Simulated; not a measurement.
# Ga2Ag2Y, PBE: a self-consistent calculation at fixed positions

Program: an electronic-structure code (development build), plane waves with its own PAW datasets. The cell is a known structure type with other elements put in, at an estimated volume. It was generated, and needn't be a real material.

## Input

Lengths are in Å, energies in eV and positions fractional. Keys for the starting density, mixing and convergence are left out.

```yaml
crystal:
  lattice:
    - [0.0, 4.398994, 0.0]
    - [4.398994, 0.0, 0.0]
    - [2.199497, 2.199497, -5.262724]
  atoms:
    - { symbol: Ga, position: [0.389, 0.389, 0.222] }
    - { symbol: Ga, position: [0.611, 0.611, 0.778] }
    - { symbol: Ag, position: [0.75, 0.25, 0.5] }
    - { symbol: Ag, position: [0.25, 0.75, 0.5] }
    - { symbol: "Y", position: [0.0, 0.0, 0.0] }
kpoints:
  mp_grid: { grid: [5, 5, 4], shift: [0.0, 0.0, 0.5] }
magnetization:
  spin_polarized: false
scf:
  occupations: { method: fermi_dirac }
  lower_state_search: "off"
hamiltonian:
  pseudopotentials: { kind: paw }
  xc: pbe
basis:
  ecutwfc: 420
```

## Result

- Free energy: -26597.6468 eV per cell, -5319.5294 eV per atom (its zero depends on the PAW datasets)
- Energy extrapolated to zero smearing: -26597.6112 eV per cell
- Valence electrons: 75
- k-points at the start of the run: 30
- Spin: not polarised

Electrons near each atom are the smooth valence density's integral over a sphere (radii in Å: Ga 1.40, Ag 1.40, Y 1.40). The spheres may overlap, only waves up to 11 Å⁻¹ are summed, and the values aren't ionic charges.

| Atom | Electrons |
|---|---|
| Ga 1 | 12.22 |
| Ga 2 | 12.22 |
| Ag 3 | 18.18 |
| Ag 4 | 18.18 |
| Y 5 | 8.71 |

Long-wave Fourier components of the smooth valence density, as its integral over the cell times exp(-iG·r), in electrons:

| h k l | d, Å | Re | Im |
|---|---|---|---|
| 0 0 1 | 5.263 | -20.7 | 0.00 |
| 0 1 0 | 4.059 | -9.14 | 0.00 |
| 0 1 1 | 4.059 | -9.14 | 0.00 |
| 1 0 0 | 4.059 | -9.14 | 0.00 |
| 1 0 1 | 4.059 | -9.14 | 0.00 |
| 1 1 1 | 3.111 | -2.04 | 0.00 |
| 1 -1 0 | 3.111 | -2.04 | 0.00 |
| 0 1 2 | 2.743 | 13.2 | 0.00 |
| 0 1 -1 | 2.743 | 13.2 | 0.00 |
| 1 0 2 | 2.743 | 13.2 | 0.00 |
| 1 0 -1 | 2.743 | 13.2 | 0.00 |
| 1 1 0 | 2.678 | 30.5 | 0.00 |
| 1 1 2 | 2.678 | 30.5 | 0.00 |
| 1 -1 1 | 2.678 | 30.5 | 0.00 |

This state isn't known to be the ground state.
